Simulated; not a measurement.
# Fe4C4O12, r2SCAN: a self-consistent calculation at fixed positions

Program: an electronic-structure code (development build), plane waves with its own PAW datasets. The cell is disordered. It was generated, and needn't be a real material.

## Input

Lengths are in Å, energies in eV and positions fractional. Keys for the starting density, mixing and convergence are left out.

```yaml
crystal:
  lattice:
    - [5.398291, -0.481449, -0.22475]
    - [0.611771, 6.099201, -0.159631]
    - [1.037357, -0.271131, 5.794963]
  atoms:
    - { symbol: Fe, position: [0.744723, 0.292185, 0.056733] }
    - { symbol: Fe, position: [0.495161, 0.634114, 0.879665] }
    - { symbol: Fe, position: [0.998802, 0.882106, 0.486353] }
    - { symbol: Fe, position: [0.597109, 0.617249, 0.406346] }
    - { symbol: C, position: [0.673853, 0.973126, 0.26925] }
    - { symbol: C, position: [0.081199, 0.265727, 0.495763] }
    - { symbol: C, position: [0.41683, 0.983606, 0.061426] }
    - { symbol: C, position: [0.414229, 0.9776, 0.551622] }
    - { symbol: O, position: [0.996409, 0.479005, 0.291497] }
    - { symbol: O, position: [0.428897, 0.213268, 0.347817] }
    - { symbol: O, position: [0.087718, 0.176401, 0.800079] }
    - { symbol: O, position: [0.113106, 0.472406, 0.97812] }
    - { symbol: O, position: [0.110819, 0.126115, 0.19468] }
    - { symbol: O, position: [0.366945, 0.341784, 0.642779] }
    - { symbol: O, position: [0.35976, 0.255241, 0.93661] }
    - { symbol: O, position: [0.193652, 0.892015, 0.819958] }
    - { symbol: O, position: [0.701375, 0.989664, 0.804607] }
    - { symbol: O, position: [0.124321, 0.611721, 0.708434] }
    - { symbol: O, position: [0.329597, 0.444517, 0.192375] }
    - { symbol: O, position: [0.838292, 0.451771, 0.678948] }
kpoints:
  mp_grid: { grid: [4, 3, 3], shift: [0.5, 0.0, 0.0] }
magnetization:
  spin_polarized: false
scf:
  occupations: { method: fermi_dirac }
  lower_state_search: "off"
hamiltonian:
  pseudopotentials: { kind: paw }
  xc: r2scan
basis:
  ecutwfc: 500
```

## Result

- Free energy: -25697.0615 eV per cell, -1284.8531 eV per atom (its zero depends on the PAW datasets)
- Energy extrapolated to zero smearing: -25696.6523 eV per cell
- Valence electrons: 152
- k-points at the start of the run: 18
- Spin: not polarised

Electrons near each atom are the smooth valence density's integral over a sphere (radii in Å: Fe 1.40, C 1.06, O 0.95). The spheres may overlap, only waves up to 11 Å⁻¹ are summed, and the values aren't ionic charges.

| Atom | Electrons |
|---|---|
| Fe 1 | 15.15 |
| Fe 2 | 15.12 |
| Fe 3 | 15.05 |
| Fe 4 | 15.11 |
| C 5 | 3.25 |
| C 6 | 3.18 |
| C 7 | 3.21 |
| C 8 | 3.15 |
| O 9 | 5.41 |
| O 10 | 5.46 |
| O 11 | 5.40 |
| O 12 | 5.38 |
| O 13 | 5.43 |
| O 14 | 5.40 |
| O 15 | 5.42 |
| O 16 | 5.38 |
| O 17 | 5.38 |
| O 18 | 5.35 |
| O 19 | 5.45 |
| O 20 | 5.40 |

Long-wave Fourier components of the smooth valence density, as its integral over the cell times exp(-iG·r), in electrons:

| h k l | d, Å | Re | Im |
|---|---|---|---|
| 0 1 0 | 6.122 | -14.9 | -7.76 |
| 0 0 1 | 5.827 | 2.24 | 4.77 |
| 1 0 0 | 5.371 | -5.55 | -3.88 |
| 0 1 -1 | 4.344 | 2.78 | -21.5 |
| 1 0 1 | 4.256 | -2.85 | 0.24 |
| 0 1 1 | 4.107 | -17.1 | -18.6 |
| 1 1 0 | 4.077 | 10.6 | -8.67 |
| 1 -1 0 | 3.998 | 16.7 | 1.53 |
| 1 0 -1 | 3.701 | -20.0 | -2.61 |
| 1 -1 1 | 3.537 | -25.3 | 11.6 |
| 1 1 1 | 3.454 | 6.24 | -0.97 |
| 1 1 -1 | 3.238 | 5.76 | -9.12 |
| 1 -1 -1 | 3.100 | -15.9 | 16.7 |
| 0 2 0 | 3.061 | 3.78 | -0.53 |

This state isn't known to be the ground state.
